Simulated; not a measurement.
# Zr2Cu2P2S4, B3LYP5: a self-consistent calculation at fixed positions

Program: an electronic-structure code (development build), plane waves with its own PAW datasets. The cell is a known structure type with other elements put in, at an estimated volume. It was generated, and needn't be a real material.

## Input

Lengths are in Å, energies in eV and positions fractional. Keys for the starting density, mixing and convergence are left out.

```yaml
crystal:
  lattice:
    - [3.691999, 0.0, 0.0]
    - [1.845999, -7.802739, 0.0]
    - [0.0, 0.0, -5.752283]
  atoms:
    - { symbol: Zr, position: [0.233, 0.64, 0.75] }
    - { symbol: Zr, position: [0.873, 0.36, 0.25] }
    - { symbol: Cu, position: [0.506, 0.092, 0.751] }
    - { symbol: Cu, position: [0.598, 0.908, 0.251] }
    - { symbol: P, position: [0.282, 0.54, 0.133] }
    - { symbol: P, position: [0.822, 0.46, 0.633] }
    - { symbol: S, position: [0.466, 0.168, 0.35] }
    - { symbol: S, position: [0.634, 0.832, 0.85] }
    - { symbol: S, position: [0.166, 0.768, 0.35] }
    - { symbol: S, position: [0.934, 0.232, 0.85] }
kpoints:
  mp_grid: { grid: [3, 1, 2], shift: [0, 0, 0] }
magnetization:
  spin_polarized: false
scf:
  occupations: { method: gaussian, width: 0.0691 }
hamiltonian:
  pseudopotentials: { kind: paw }
  xc: b3lyp5
basis:
  ecutwfc: 420
```

## Result

The hybrid ran on the mesh above. Its free energy and density were then corrected to a 5×3×3 mesh, by adding the change that a BLYP run showed between the two meshes.

- Free energy: -26781.2223 eV per cell, -2678.1222 eV per atom (its zero depends on the PAW datasets)
- Valence electrons: 96
- k-points at the start of the run: 4
- Spin: not polarised

Electrons near each atom are the smooth valence density's integral over a sphere (radii in Å: Zr 1.40, Cu 1.40, P 1.39, S 1.32). The spheres may overlap, only waves up to 11 Å⁻¹ are summed, and the values aren't ionic charges.

| Atom | Electrons |
|---|---|
| Zr 1 | 10.44 |
| Zr 2 | 10.44 |
| Cu 3 | 19.09 |
| Cu 4 | 19.09 |
| P 5 | 5.22 |
| P 6 | 5.22 |
| S 7 | 5.75 |
| S 8 | 5.75 |
| S 9 | 5.66 |
| S 10 | 5.66 |

Long-wave Fourier components of the smooth valence density, as its integral over the cell times exp(-iG·r), in electrons:

| h k l | d, Å | Re | Im |
|---|---|---|---|
| 0 1 0 | 7.803 | 15.1 | 0.00 |
| 0 1 1 | 4.630 | 7.11 | 0.48 |
| 0 1 -1 | 4.630 | -7.11 | 0.48 |
| 0 2 0 | 3.901 | 4.01 | 0.00 |
| 1 1 0 | 3.593 | -23.1 | 7.77 |
| 1 0 0 | 3.593 | -23.1 | 7.77 |
| 0 2 1 | 3.229 | 35.7 | 0.59 |
| 0 2 -1 | 3.229 | -35.7 | 0.59 |
| 1 0 1 | 3.047 | 11.0 | -2.61 |
| 1 0 -1 | 3.047 | -10.3 | 4.88 |
| 1 1 1 | 3.047 | -11.0 | 2.61 |
| 1 1 -1 | 3.047 | 10.3 | -4.88 |
| 1 2 0 | 3.011 | -32.8 | 11.2 |
| 1 -1 0 | 3.011 | -32.8 | 11.2 |

This state isn't known to be the ground state.
